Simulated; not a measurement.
# AgCl, PBE: a self-consistent calculation at fixed positions

Program: an electronic-structure code (development build), plane waves with its own PAW datasets. The cell is a known structure type with other elements put in, then strained and with its atoms displaced. It was generated, and needn't be a real material.

## Input

Lengths are in Å, energies in eV and positions fractional. Keys for the starting density, mixing and convergence are left out.

```yaml
crystal:
  lattice:
    - [0.010152, 2.855436, 2.772152]
    - [2.863923, -0.001331, 2.783635]
    - [2.826431, 2.829427, 0.036161]
  atoms:
    - { symbol: Ag, position: [0.016235, 0.012596, 0.982015] }
    - { symbol: Cl, position: [0.506413, 0.497704, 0.502833] }
kpoints:
  mp_grid: { grid: [6, 6, 6], shift: [0.5, 0.0, 0.5] }
magnetization:
  spin_polarized: false
scf:
  occupations: { method: fermi_dirac, width: 0.0151 }
  lower_state_search: "off"
hamiltonian:
  pseudopotentials: { kind: paw }
  xc: pbe
basis:
  ecutwfc: 420
```

## Result

- Free energy: -8670.8936 eV per cell, -4335.4468 eV per atom (its zero depends on the PAW datasets)
- Energy extrapolated to zero smearing: -8670.8936 eV per cell
- Valence electrons: 26
- k-points at the start of the run: 108
- Spin: not polarised

Electrons near each atom are the smooth valence density's integral over a sphere (radii in Å: Ag 1.40, Cl 1.28). The spheres may overlap, only waves up to 11 Å⁻¹ are summed, and the values aren't ionic charges.

| Atom | Electrons |
|---|---|
| Ag 1 | 17.83 |
| Cl 2 | 6.18 |

Long-wave Fourier components of the smooth valence density, as its integral over the cell times exp(-iG·r), in electrons:

| h k l | d, Å | Re | Im |
|---|---|---|---|
| 0 1 0 | 3.268 | 9.44 | -1.12 |
| 1 1 1 | 3.267 | 9.46 | -0.74 |
| 1 0 0 | 3.250 | 9.40 | -1.21 |
| 0 0 1 | 3.210 | 9.34 | 1.57 |
| 1 0 1 | 2.843 | 15.4 | -0.05 |
| 0 1 1 | 2.840 | 15.4 | 0.40 |
| 1 1 0 | 2.759 | 14.8 | -2.23 |
| 1 -1 0 | 2.019 | 9.99 | -0.27 |
| 1 1 2 | 1.999 | 9.82 | 0.30 |
| 1 2 1 | 1.996 | 9.73 | -1.28 |
| 2 1 1 | 1.989 | 9.63 | -1.54 |
| 0 1 -1 | 1.971 | 9.46 | -1.54 |
| 1 0 -1 | 1.962 | 9.34 | -1.79 |
| 0 2 1 | 1.719 | 6.01 | -0.31 |

This state isn't known to be the ground state.
